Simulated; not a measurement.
# IrLiIn2Pd2Tl4, r2SCAN +U: a self-consistent calculation at fixed positions

Program: an electronic-structure code (development build), plane waves with its own PAW datasets. The cell is a stack of two films. It was generated, and needn't be a real material.

## Input

Lengths are in Å, energies in eV and positions fractional. Keys for the starting density, mixing and convergence are left out.

```yaml
crystal:
  lattice:
    - [5.061896, -0.068778, -0.002221]
    - [-2.489658, 4.433276, 0.003912]
    - [-0.004002, 0.005846, 9.19252]
  atoms:
    - { symbol: Ir, position: [0.173656, 0.487423, 0.217021], spin: 1.0 }
    - { symbol: Li, position: [0.742546, 0.858075, 0.023553] }
    - { symbol: In, position: [0.744574, 0.863592, 0.30264] }
    - { symbol: In, position: [0.443867, 0.183129, 0.120679] }
    - { symbol: Pd, position: [0.837785, 0.089945, 0.568089], spin: 1.0 }
    - { symbol: Pd, position: [0.239123, 0.56868, 0.557236], spin: 1.0 }
    - { symbol: Tl, position: [0.278197, 0.088458, 0.44884] }
    - { symbol: Tl, position: [0.481387, 0.968492, 0.872823] }
    - { symbol: Tl, position: [0.837581, 0.587118, 0.658122] }
    - { symbol: Tl, position: [0.178538, 0.267109, 0.91914] }
kpoints:
  mp_grid: { grid: [4, 4, 2], shift: [0.5, 0.0, 0.0] }
magnetization:
  spin_polarized: true
scf:
  occupations: { method: fermi_dirac }
hamiltonian:
  pseudopotentials: { kind: paw }
  xc: r2scan
  hubbard:
    projectors: all-electron-ortho-atomic
    sites:
      - { species: Ir, l: d, u_eff: 1.56 }
      - { species: Pd, l: d, u_eff: 1.11 }
basis:
  ecutwfc: 500
```

## Result

- Free energy: -83175.3922 eV per cell, -8317.5392 eV per atom (its zero depends on the PAW datasets)
- Energy extrapolated to zero smearing: -83175.3354 eV per cell
- Valence electrons: 134
- k-points at the start of the run: 16
- Spin: collinear, with every site's spin moment under 0.01 μB

Electrons near each atom are the smooth valence density's integral over a sphere (radii in Å: Ir 1.40, Li 1.40, In 1.40, Pd 1.40, Tl 1.40). The spheres may overlap, only waves up to 11 Å⁻¹ are summed, and the values aren't ionic charges.

| Atom | Electrons |
|---|---|
| Ir 1 | 15.85 |
| Li 2 | 3.38 |
| In 3 | 11.57 |
| In 4 | 11.72 |
| Pd 5 | 17.77 |
| Pd 6 | 17.80 |
| Tl 7 | 11.52 |
| Tl 8 | 11.54 |
| Tl 9 | 11.60 |
| Tl 10 | 11.58 |

Long-wave Fourier components of the smooth valence density, as its integral over the cell times exp(-iG·r), in electrons:

| h k l | d, Å | Re | Im |
|---|---|---|---|
| 0 0 1 | 9.193 | -19.8 | -2.04 |
| 0 0 2 | 4.596 | 12.1 | -16.1 |
| 0 1 0 | 4.399 | 5.89 | -10.1 |
| 1 -1 0 | 4.396 | -2.12 | 25.7 |
| 1 0 0 | 4.380 | 3.11 | -16.0 |
| 0 1 1 | 3.970 | 1.72 | -9.00 |
| 1 -1 -1 | 3.968 | -1.32 | -4.32 |
| 0 1 -1 | 3.966 | 4.08 | -11.4 |
| 1 -1 1 | 3.964 | 4.67 | -19.4 |
| 1 0 -1 | 3.954 | -8.02 | -10.7 |
| 1 0 1 | 3.954 | -24.9 | -2.84 |
| 0 1 2 | 3.180 | 10.5 | 7.46 |
| 1 -1 -2 | 3.179 | -1.41 | -5.75 |
| 0 1 -2 | 3.176 | 14.1 | -31.3 |

This state isn't known to be the ground state.
